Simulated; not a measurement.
# C2CaRb, PBE: a self-consistent calculation at fixed positions

Program: an electronic-structure code (development build), plane waves with its own PAW datasets. The cell is a known structure type with other elements put in, at an estimated volume. It was generated, and needn't be a real material.

## Input

Lengths are in Å, energies in eV and positions fractional. Keys for the starting density, mixing and convergence are left out.

```yaml
crystal:
  lattice:
    - [4.741051, 0.0, 0.0]
    - [0.0, 4.741051, 0.0]
    - [0.0, 0.0, 5.226506]
  atoms:
    - { symbol: C, position: [0.0, 0.0, 0.378] }
    - { symbol: C, position: [0.0, 0.0, 0.622] }
    - { symbol: Ca, position: [0.0, 0.0, 0.0] }
    - { symbol: Rb, position: [0.5, 0.5, 0.5] }
kpoints:
  mp_grid: { grid: [4, 4, 4], shift: [0.0, 0.0, 0.5] }
magnetization:
  spin_polarized: false
scf:
  occupations: { method: fermi_dirac, width: 0.0536 }
  lower_state_search: "off"
hamiltonian:
  pseudopotentials: { kind: paw }
  xc: pbe
basis:
  ecutwfc: 420
```

## Result

- Free energy: -5582.1903 eV per cell, -1395.5476 eV per atom (its zero depends on the PAW datasets)
- Energy extrapolated to zero smearing: -5582.1837 eV per cell
- Valence electrons: 27
- k-points at the start of the run: 12
- Spin: not polarised

Electrons near each atom are the smooth valence density's integral over a sphere (radii in Å: C 1.06, Ca 1.40, Rb 1.40). The spheres may overlap, only waves up to 11 Å⁻¹ are summed, and the values aren't ionic charges.

| Atom | Electrons |
|---|---|
| C 1 | 4.30 |
| C 2 | 4.30 |
| Ca 3 | 9.09 |
| Rb 4 | 7.45 |

Long-wave Fourier components of the smooth valence density, as its integral over the cell times exp(-iG·r), in electrons:

| h k l | d, Å | Re | Im |
|---|---|---|---|
| 0 0 1 | 5.226 | -3.85 | 0.00 |
| 0 1 0 | 4.741 | 8.00 | 0.00 |
| 1 0 0 | 4.741 | 8.00 | 0.00 |
| 0 1 1 | 3.511 | 7.33 | 0.00 |
| 0 1 -1 | 3.511 | 7.33 | 0.00 |
| 1 0 1 | 3.511 | 7.33 | 0.00 |
| 1 0 -1 | 3.511 | 7.33 | 0.00 |
| 1 1 0 | 3.352 | 16.4 | 0.00 |
| 1 -1 0 | 3.352 | 16.4 | 0.00 |
| 1 1 1 | 2.822 | -1.56 | 0.00 |
| 1 1 -1 | 2.822 | -1.56 | 0.00 |
| 1 -1 1 | 2.822 | -1.56 | 0.00 |
| 1 -1 -1 | 2.822 | -1.56 | 0.00 |
| 0 0 2 | 2.613 | 8.33 | 0.00 |

This state isn't known to be the ground state.
